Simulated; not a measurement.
# Ce2Cu10, r2SCAN: a self-consistent calculation at fixed positions

Program: an electronic-structure code (development build), plane waves with its own PAW datasets. The cell is a known structure type with other elements put in, at an estimated volume. It was generated, and needn't be a real material.

## Input

Lengths are in Å, energies in eV and positions fractional. Keys for the starting density, mixing and convergence are left out.

```yaml
crystal:
  lattice:
    - [3.63760775, 3.63760775, 7.27521549]
    - [7.27521549, 3.63760775, 3.63760775]
    - [3.63760775, 7.27521549, 3.63760775]
  atoms:
    - { symbol: Ce, position: [0.0, 0.0, 0.0], spin: 1.0 }
    - { symbol: Ce, position: [0.5, 0.5, 0.5], spin: 1.0 }
    - { symbol: Cu, position: [0.125, 0.125, 0.125], spin: 1.0 }
    - { symbol: Cu, position: [0.625, 0.625, 0.625], spin: 1.0 }
    - { symbol: Cu, position: [0.3125, 0.3125, 0.3125], spin: 1.0 }
    - { symbol: Cu, position: [0.8125, 0.8125, 0.8125], spin: 1.0 }
    - { symbol: Cu, position: [0.0625, 0.5625, 0.0625], spin: 1.0 }
    - { symbol: Cu, position: [0.5625, 0.0625, 0.5625], spin: 1.0 }
    - { symbol: Cu, position: [0.0625, 0.5625, 0.5625], spin: 1.0 }
    - { symbol: Cu, position: [0.5625, 0.0625, 0.0625], spin: 1.0 }
    - { symbol: Cu, position: [0.0625, 0.0625, 0.5625], spin: 1.0 }
    - { symbol: Cu, position: [0.5625, 0.5625, 0.0625], spin: 1.0 }
kpoints:
  mp_grid: { grid: [4, 4, 4], shift: [0.5, 0.5, 0.5] }
magnetization:
  spin_polarized: true
scf:
  occupations: { method: gaussian, width: 0.0257 }
hamiltonian:
  pseudopotentials: { kind: paw }
  xc: r2scan
basis:
  ecutwfc: 500
```

## Result

- Free energy: -79492.3387 eV per cell, -6624.3616 eV per atom (its zero depends on the PAW datasets)
- Energy extrapolated to zero smearing: -79492.3363 eV per cell
- Valence electrons: 214
- k-points at the start of the run: 32 (the crystal's symmetry wasn't imposed)
- Spin: collinear

Electrons near each atom are the smooth valence density's integral over a sphere (radii in Å: Ce 1.40, Cu 1.40). The spheres may overlap, only waves up to 11 Å⁻¹ are summed, and the values aren't ionic charges. The spin moments are the program's own, from other spheres that don't overlap.

| Atom | Electrons | Spin moment, μB |
|---|---|---|
| Ce 1 | 9.46 | 0.77 |
| Ce 2 | 9.46 | 0.77 |
| Cu 3 | 18.28 | 0.00 |
| Cu 4 | 18.28 | 0.00 |
| Cu 5 | 18.64 | 0.00 |
| Cu 6 | 18.64 | 0.00 |
| Cu 7 | 18.64 | 0.01 |
| Cu 8 | 18.64 | 0.01 |
| Cu 9 | 18.64 | 0.01 |
| Cu 10 | 18.64 | 0.01 |
| Cu 11 | 18.64 | 0.01 |
| Cu 12 | 18.64 | 0.01 |

Long-wave Fourier components of the smooth valence density, as the integral over the cell of the density times exp(-iG·r), in electrons:

| h k l | d, Å | Re | Im |
|---|---|---|---|
| 2 2 2 | 4.200 | -32.4 | -13.6 |
| 0 1 1 | 4.200 | -32.4 | 13.6 |
| 1 0 1 | 4.200 | -32.4 | 13.6 |
| 1 1 0 | 4.200 | -32.4 | 13.6 |
| 1 1 2 | 3.638 | -19.5 | 0.00 |
| 1 2 1 | 3.638 | -19.5 | 0.00 |
| 2 1 1 | 3.638 | -19.5 | 0.00 |
| 3 2 3 | 2.572 | 33.6 | 0.00 |
| 2 3 3 | 2.572 | 33.6 | 0.00 |
| 3 3 2 | 2.572 | 33.6 | 0.00 |
| 0 1 -1 | 2.572 | 33.6 | 0.00 |
| 1 0 -1 | 2.572 | 33.6 | 0.00 |
| 1 -1 0 | 2.572 | 33.6 | 0.00 |
| 3 3 4 | 2.194 | 38.8 | -58.8 |

This state isn't known to be the ground state. An open f shell has many self-consistent states, and a run often ends in a higher one.
